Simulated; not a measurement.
# BiRh3, r2SCAN: a self-consistent calculation at fixed positions

Program: an electronic-structure code (development build), plane waves with its own PAW datasets. The cell is a known structure type with other elements put in, then strained and with its atoms displaced. It was generated, and needn't be a real material.

## Input

Lengths are in Å, energies in eV and positions fractional. Keys for the starting density, mixing and convergence are left out.

```yaml
crystal:
  lattice:
    - [4.067519, 0.001568, -0.007594]
    - [0.001568, 3.980929, -0.002955]
    - [-0.007594, -0.002955, 3.990223]
  atoms:
    - { symbol: Bi, position: [0.981848, 0.046049, 0.993166] }
    - { symbol: Rh, position: [0.99547, 0.547547, 0.511129] }
    - { symbol: Rh, position: [0.492767, 0.005888, 0.515575] }
    - { symbol: Rh, position: [0.479191, 0.498745, 0.004331] }
kpoints:
  mp_grid: { grid: [5, 5, 5], shift: [0.5, 0.0, 0.0] }
magnetization:
  spin_polarized: false
scf:
  occupations: { method: cold, width: 0.0205 }
  lower_state_search: "off"
hamiltonian:
  pseudopotentials: { kind: paw }
  xc: r2scan
basis:
  ecutwfc: 500
```

## Result

- Free energy: -31656.7568 eV per cell, -7914.1892 eV per atom (its zero depends on the PAW datasets)
- Energy extrapolated to zero smearing: -31656.7569 eV per cell
- Valence electrons: 66
- k-points at the start of the run: 63
- Spin: not polarised

Electrons near each atom are the smooth valence density's integral over a sphere (radii in Å: Bi 1.40, Rh 1.40). The spheres may overlap, only waves up to 11 Å⁻¹ are summed, and the values aren't ionic charges.

| Atom | Electrons |
|---|---|
| Bi 1 | 13.04 |
| Rh 2 | 16.32 |
| Rh 3 | 16.31 |
| Rh 4 | 16.32 |

Long-wave Fourier components of the smooth valence density, as its integral over the cell times exp(-iG·r), in electrons:

| h k l | d, Å | Re | Im |
|---|---|---|---|
| 1 0 0 | 4.067 | -2.82 | -0.77 |
| 0 0 1 | 3.990 | -2.80 | 2.27 |
| 0 1 0 | 3.981 | -2.74 | 0.35 |
| 1 0 -1 | 2.854 | -2.76 | -0.63 |
| 1 1 0 | 2.846 | -2.65 | 2.80 |
| 1 -1 0 | 2.844 | -2.90 | 0.02 |
| 1 0 1 | 2.843 | -2.85 | -0.02 |
| 0 1 -1 | 2.820 | -3.44 | -5.70 |
| 0 1 1 | 2.816 | -3.61 | -3.91 |
| 1 1 -1 | 2.321 | 29.8 | -0.61 |
| 1 -1 -1 | 2.318 | 29.0 | 7.85 |
| 1 -1 1 | 2.314 | 29.3 | 5.14 |
| 1 1 1 | 2.313 | 29.5 | -3.29 |
| 2 0 0 | 2.034 | 24.7 | 3.79 |

This state isn't known to be the ground state.
